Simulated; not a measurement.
# O6Pb2TeMg, PBE: a self-consistent calculation at fixed positions

Program: an electronic-structure code (development build), plane waves with its own PAW datasets. The cell matches entry 1008899 of the Crystallography Open Database, at 1.030 times its volume per atom.

## Input

Lengths are in Å, energies in eV and positions fractional. Keys for the starting density, mixing and convergence are left out.

```yaml
crystal:
  lattice:
    - [0.0, 4.031727, 4.031727]
    - [4.031727, 0.0, 4.031727]
    - [4.031727, 4.031727, 0.0]
  atoms:
    - { symbol: O, position: [0.7393, 0.2607, 0.2607] }
    - { symbol: O, position: [0.2607, 0.7393, 0.2607] }
    - { symbol: O, position: [0.2607, 0.7393, 0.7393] }
    - { symbol: O, position: [0.7393, 0.2607, 0.7393] }
    - { symbol: O, position: [0.2607, 0.2607, 0.7393] }
    - { symbol: O, position: [0.7393, 0.7393, 0.2607] }
    - { symbol: Pb, position: [0.25, 0.25, 0.25] }
    - { symbol: Pb, position: [0.75, 0.75, 0.75] }
    - { symbol: Te, position: [0.5, 0.5, 0.5] }
    - { symbol: Mg, position: [0.0, 0.0, 0.0] }
kpoints:
  mp_grid: { grid: [4, 4, 4], shift: [0.0, 0.0, 0.0] }
magnetization:
  spin_polarized: false
scf:
  occupations: { method: fermi_dirac }
  lower_state_search: "off"
hamiltonian:
  pseudopotentials: { kind: paw }
  xc: pbe
basis:
  ecutwfc: 420
```

## Result

- Free energy: -36120.4639 eV per cell, -3612.0464 eV per atom (its zero depends on the PAW datasets)
- Energy extrapolated to zero smearing: -36120.4639 eV per cell
- Valence electrons: 90
- k-points at the start of the run: 8
- Spin: not polarised

Electrons near each atom are the smooth valence density's integral over a sphere (radii in Å: O 0.95, Pb 1.40, Te 1.40, Mg 1.40). The spheres may overlap, only waves up to 11 Å⁻¹ are summed, and the values aren't ionic charges.

| Atom | Electrons |
|---|---|
| O 1 | 5.73 |
| O 2 | 5.73 |
| O 3 | 5.73 |
| O 4 | 5.73 |
| O 5 | 5.73 |
| O 6 | 5.73 |
| Pb 7 | 11.74 |
| Pb 8 | 11.74 |
| Te 9 | 15.35 |
| Mg 10 | 9.45 |

Long-wave Fourier components of the smooth valence density, as its integral over the cell times exp(-iG·r), in electrons:

| h k l | d, Å | Re | Im |
|---|---|---|---|
| 0 0 1 | 4.655 | -5.99 | 0.00 |
| 0 1 0 | 4.655 | -5.99 | 0.00 |
| 1 0 0 | 4.655 | -5.99 | 0.00 |
| 1 1 1 | 4.655 | -5.99 | 0.00 |
| 0 1 1 | 4.032 | 10.6 | 0.00 |
| 1 0 1 | 4.032 | 10.6 | 0.00 |
| 1 1 0 | 4.032 | 10.6 | 0.00 |
| 0 1 -1 | 2.851 | 21.1 | 0.00 |
| 1 0 -1 | 2.851 | 21.1 | 0.00 |
| 1 1 2 | 2.851 | 21.1 | 0.00 |
| 1 2 1 | 2.851 | 21.1 | 0.00 |
| 1 -1 0 | 2.851 | 21.1 | 0.00 |
| 2 1 1 | 2.851 | 21.1 | 0.00 |
| 0 1 2 | 2.431 | -0.63 | 0.00 |

This state isn't known to be the ground state.
